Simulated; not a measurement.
# C4Tb2, PBE +U: a self-consistent calculation at fixed positions

Program: an electronic-structure code (development build), plane waves with its own PAW datasets. The cell is strained, with displaced atoms. It was generated, and needn't be a real material.

## Input

Lengths are in Å, energies in eV and positions fractional. Keys for the starting density, mixing and convergence are left out.

```yaml
crystal:
  lattice:
    - [-1.792604, 5.604281, 3.307966]
    - [3.718253, 0.040731, 0.006431]
    - [1.874066, 1.864859, -3.253936]
  atoms:
    - { symbol: C, position: [0.198119, 0.387295, 0.420349] }
    - { symbol: C, position: [0.700141, 0.358366, 0.918646] }
    - { symbol: C, position: [0.297664, 0.610954, 0.088845] }
    - { symbol: C, position: [0.799187, 0.596177, 0.600512] }
    - { symbol: Tb, position: [0.007016, 0.995369, 0.998277], spin: 6.0 }
    - { symbol: Tb, position: [0.495438, 0.993831, 0.49434], spin: -6.0 }
  symmetry: { detect: false, time_reversal: true }
kpoints:
  mp_grid: { grid: [3, 6, 5], shift: [0.0, 0.0, 0.5] }
magnetization:
  spin_polarized: true
scf:
  occupations: { method: cold, width: 0.0137 }
  lower_state_search: "off"
hamiltonian:
  pseudopotentials: { kind: paw }
  xc: pbe
  hubbard:
    projectors: all-electron-ortho-atomic
    sites: [{ species: Tb, l: f, u_eff: 6.26 }]
basis:
  ecutwfc: 420
```

## Result

- Free energy: -20890.8562 eV per cell, -3481.8094 eV per atom (its zero depends on the PAW datasets)
- Energy extrapolated to zero smearing: -20890.8563 eV per cell
- Valence electrons: 54
- k-points at the start of the run: 46
- Spin: collinear
- Total spin moment of the cell: about 0.0 μB

Electrons near each atom are the smooth valence density's integral over a sphere (radii in Å: C 1.06, Tb 1.40). The spheres may overlap, only waves up to 11 Å⁻¹ are summed, and the values aren't ionic charges. The spin moments are the program's own, from other spheres that don't overlap.

| Atom | Electrons | Spin moment, μB |
|---|---|---|
| C 1 | 3.97 | -0.01 |
| C 2 | 4.02 | 0.01 |
| C 3 | 3.97 | 0.01 |
| C 4 | 4.02 | -0.01 |
| Tb 5 | 16.66 | 5.97 |
| Tb 6 | 16.65 | -5.98 |

Long-wave Fourier components of the smooth valence density, as its integral over the cell times exp(-iG·r), in electrons:

| h k l | d, Å | Re | Im |
|---|---|---|---|
| 1 0 0 | 6.525 | 0.07 | -1.22 |
| 0 0 1 | 3.743 | 0.11 | -0.12 |
| 1 0 -1 | 3.270 | 26.3 | -0.66 |
| 2 0 0 | 3.263 | 16.0 | -0.50 |
| 0 1 1 | 3.245 | 0.56 | -0.53 |
| 0 1 0 | 3.236 | 16.7 | 0.28 |
| 1 -1 -1 | 3.228 | 15.9 | -1.37 |
| 1 0 1 | 3.223 | 16.5 | 0.66 |
| 1 -1 0 | 3.197 | -0.72 | -0.62 |
| 1 1 0 | 2.672 | 0.27 | -0.69 |
| 1 1 1 | 2.664 | 29.0 | 1.33 |
| 2 -1 -1 | 2.635 | -0.40 | -1.44 |
| 2 -1 0 | 2.606 | 28.2 | -1.47 |
| 2 0 -1 | 2.480 | -0.05 | -0.98 |

This state isn't known to be the ground state. An open f shell has many self-consistent states, and a run often ends in a higher one.
